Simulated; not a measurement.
# GdSn3, PBE: a self-consistent calculation at fixed positions

Program: an electronic-structure code (development build), plane waves with its own PAW datasets. The cell is a known structure type with other elements put in, then strained and with its atoms displaced. It was generated, and needn't be a real material.

## Input

Lengths are in Å, energies in eV and positions fractional. Keys for the starting density, mixing and convergence are left out.

```yaml
crystal:
  lattice:
    - [4.609573, -0.006763, -0.013548]
    - [-0.006763, 4.560588, -0.020144]
    - [-0.013548, -0.020144, 4.625747]
  atoms:
    - { symbol: Gd, position: [0.022725, 0.012125, 0.979952] }
    - { symbol: Sn, position: [0.026252, 0.471233, 0.405012] }
    - { symbol: Sn, position: [0.513087, 0.001519, 0.507148] }
    - { symbol: Sn, position: [0.461959, 0.46403, 0.02338] }
kpoints:
  mp_grid: { grid: [4, 4, 4], shift: [0.5, 0.0, 0.0] }
magnetization:
  spin_polarized: false
scf:
  occupations: { method: fermi_dirac }
  lower_state_search: "off"
hamiltonian:
  pseudopotentials: { kind: paw }
  xc: pbe
basis:
  ecutwfc: 420
```

## Result

- Free energy: -27399.0113 eV per cell, -6849.7528 eV per atom (its zero depends on the PAW datasets)
- Energy extrapolated to zero smearing: -27398.6209 eV per cell
- Valence electrons: 60
- k-points at the start of the run: 32
- Spin: not polarised

Electrons near each atom are the smooth valence density's integral over a sphere (radii in Å: Gd 1.40, Sn 1.40). The spheres may overlap, only waves up to 11 Å⁻¹ are summed, and the values aren't ionic charges.

| Atom | Electrons |
|---|---|
| Gd 1 | 16.02 |
| Sn 2 | 12.39 |
| Sn 3 | 12.27 |
| Sn 4 | 12.39 |

Long-wave Fourier components of the smooth valence density, as its integral over the cell times exp(-iG·r), in electrons:

| h k l | d, Å | Re | Im |
|---|---|---|---|
| 0 0 1 | 4.626 | 4.78 | -5.43 |
| 1 0 0 | 4.609 | 3.18 | -5.44 |
| 0 1 0 | 4.560 | 3.50 | -5.52 |
| 1 0 -1 | 3.275 | 5.13 | -0.57 |
| 0 1 -1 | 3.262 | 2.15 | -9.30 |
| 1 0 1 | 3.256 | 3.23 | -5.82 |
| 1 -1 0 | 3.247 | 3.02 | 2.96 |
| 1 1 0 | 3.237 | 1.31 | 2.05 |
| 0 1 1 | 3.233 | 0.00 | 6.35 |
| 1 1 -1 | 2.665 | 28.2 | -3.37 |
| 1 -1 1 | 2.660 | 30.9 | 0.54 |
| 1 -1 -1 | 2.655 | 27.9 | -6.69 |
| 1 1 1 | 2.639 | 29.2 | 4.52 |
| 0 0 2 | 2.313 | 22.3 | 5.38 |

This state isn't known to be the ground state.
